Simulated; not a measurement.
# In4P4, r2SCAN: a self-consistent calculation at fixed positions

Program: an electronic-structure code (development build), plane waves with its own PAW datasets. The cell is a known structure type with other elements put in, at an estimated volume, with no exact symmetry. It was generated, and needn't be a real material.

## Input

Lengths are in Å, energies in eV and positions fractional. Keys for the starting density, mixing and convergence are left out.

```yaml
crystal:
  lattice:
    - [-2.94165405, 2.97771255, 5.89935473]
    - [2.97743261, -2.95608428, 5.90642937]
    - [2.94704106, 2.95439664, 0.01435196]
  atoms:
    - { symbol: In, position: [0.055306, 0.997437, 0.962212] }
    - { symbol: In, position: [0.998946, 0.514296, 0.551517] }
    - { symbol: In, position: [0.483781, 0.010635, 0.471912] }
    - { symbol: In, position: [0.528841, 0.497041, 0.987175] }
    - { symbol: P, position: [0.15077, 0.097235, 0.508853] }
    - { symbol: P, position: [0.089311, 0.619991, 0.028196] }
    - { symbol: P, position: [0.626169, 0.114557, 0.982844] }
    - { symbol: P, position: [0.627741, 0.626804, 0.517285] }
kpoints:
  mp_grid: { grid: [3, 3, 4], shift: [0.0, 0.0, 0.5] }
magnetization:
  spin_polarized: false
scf:
  occupations: { method: fermi_dirac }
  lower_state_search: "off"
hamiltonian:
  pseudopotentials: { kind: paw }
  xc: r2scan
basis:
  ecutwfc: 500
```

## Result

- Free energy: -25484.6679 eV per cell, -3185.5835 eV per atom (its zero depends on the PAW datasets)
- Energy extrapolated to zero smearing: -25484.6678 eV per cell
- Valence electrons: 72
- k-points at the start of the run: 18
- Spin: not polarised

Electrons near each atom are the smooth valence density's integral over a sphere (radii in Å: In 1.40, P 1.39). The spheres may overlap, only waves up to 11 Å⁻¹ are summed, and the values aren't ionic charges.

| Atom | Electrons |
|---|---|
| In 1 | 11.60 |
| In 2 | 11.62 |
| In 3 | 11.67 |
| In 4 | 11.49 |
| P 5 | 4.90 |
| P 6 | 4.62 |
| P 7 | 4.46 |
| P 8 | 4.63 |

Long-wave Fourier components of the smooth valence density, as its integral over the cell times exp(-iG·r), in electrons:

| h k l | d, Å | Re | Im |
|---|---|---|---|
| 0 1 0 | 6.840 | 0.60 | 0.93 |
| 1 0 0 | 6.829 | -0.36 | -2.49 |
| 1 1 0 | 5.903 | -1.98 | -4.80 |
| 1 -1 0 | 4.191 | -0.70 | -9.13 |
| 0 0 1 | 4.173 | 0.28 | 4.61 |
| 1 0 1 | 3.570 | 0.23 | 4.97 |
| 0 1 1 | 3.565 | -0.86 | -2.90 |
| 1 2 0 | 3.564 | 0.29 | -3.23 |
| 2 1 0 | 3.560 | -2.54 | 0.06 |
| 0 1 -1 | 3.559 | -0.83 | 1.98 |
| 1 0 -1 | 3.551 | 0.40 | -4.56 |
| 0 2 0 | 3.420 | 34.4 | -11.2 |
| 1 1 1 | 3.418 | 32.3 | 6.40 |
| 2 0 0 | 3.414 | 30.8 | -15.5 |

This state isn't known to be the ground state.
